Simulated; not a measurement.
# Cs4Ga2As4, HSE06: a self-consistent calculation at fixed positions

Program: an electronic-structure code (development build), plane waves with its own PAW datasets. The cell is a known structure type with other elements put in, then strained and with its atoms displaced. It was generated, and needn't be a real material.

## Input

Lengths are in Å, energies in eV and positions fractional. Keys for the starting density, mixing and convergence are left out.

```yaml
crystal:
  lattice:
    - [-0.020114, 0.050529, 6.588291]
    - [7.338102, -3.756618, 3.241754]
    - [7.330989, 3.704742, -3.286949]
  atoms:
    - { symbol: Cs, position: [0.333345, 0.011914, 0.685124] }
    - { symbol: Cs, position: [0.670862, 0.984086, 0.309674] }
    - { symbol: Cs, position: [0.166647, 0.684274, 0.030181] }
    - { symbol: Cs, position: [0.840087, 0.312819, 0.978663] }
    - { symbol: Ga, position: [0.25336, 0.502094, 0.498826] }
    - { symbol: Ga, position: [0.755738, 0.503039, 0.504519] }
    - { symbol: As, position: [0.336537, 0.744008, 0.439822] }
    - { symbol: As, position: [0.65628, 0.254591, 0.567625] }
    - { symbol: As, position: [0.152133, 0.436049, 0.748772] }
    - { symbol: As, position: [0.84538, 0.560161, 0.249375] }
kpoints:
  mp_grid: { grid: [2, 2, 2], shift: [0, 0, 0] }
magnetization:
  spin_polarized: false
scf:
  occupations: { method: fermi_dirac }
hamiltonian:
  pseudopotentials: { kind: paw }
  xc: hse06
basis:
  ecutwfc: 420
```

## Result

The hybrid ran on the mesh above. Its free energy and density were then corrected to a 4×3×3 mesh, by adding the change that a PBE run showed between the two meshes.

- Free energy: -49702.6092 eV per cell, -4970.2609 eV per atom (its zero depends on the PAW datasets)
- Valence electrons: 122
- k-points at the start of the run: 8
- Spin: not polarised

Electrons near each atom are the smooth valence density's integral over a sphere (radii in Å: Cs 1.40, Ga 1.40, As 1.40). The spheres may overlap, only waves up to 11 Å⁻¹ are summed, and the values aren't ionic charges.

| Atom | Electrons |
|---|---|
| Cs 1 | 6.71 |
| Cs 2 | 6.71 |
| Cs 3 | 6.70 |
| Cs 4 | 6.71 |
| Ga 5 | 12.33 |
| Ga 6 | 12.27 |
| As 7 | 14.11 |
| As 8 | 14.07 |
| As 9 | 14.09 |
| As 10 | 14.06 |

Long-wave Fourier components of the smooth valence density, as its integral over the cell times exp(-iG·r), in electrons:

| h k l | d, Å | Re | Im |
|---|---|---|---|
| 0 1 1 | 7.334 | 38.8 | -0.73 |
| 0 1 0 | 6.705 | -41.9 | 0.21 |
| 0 0 1 | 6.666 | -40.8 | 0.38 |
| 1 0 -1 | 6.023 | 0.64 | 1.28 |
| 1 1 0 | 5.996 | 0.61 | 0.10 |
| 1 0 0 | 4.991 | 1.40 | -0.26 |
| 1 1 -1 | 4.915 | -2.62 | -0.37 |
| 1 -1 -1 | 4.144 | 20.4 | 0.61 |
| 0 2 1 | 4.111 | -25.9 | 0.07 |
| 1 1 1 | 4.109 | -20.1 | -0.57 |
| 0 1 2 | 4.085 | -24.4 | 1.74 |
| 1 2 0 | 4.083 | 20.0 | 1.05 |
| 1 0 -2 | 4.083 | -21.2 | -1.75 |
| 1 -1 -2 | 3.938 | 2.05 | -1.03 |

This state isn't known to be the ground state.
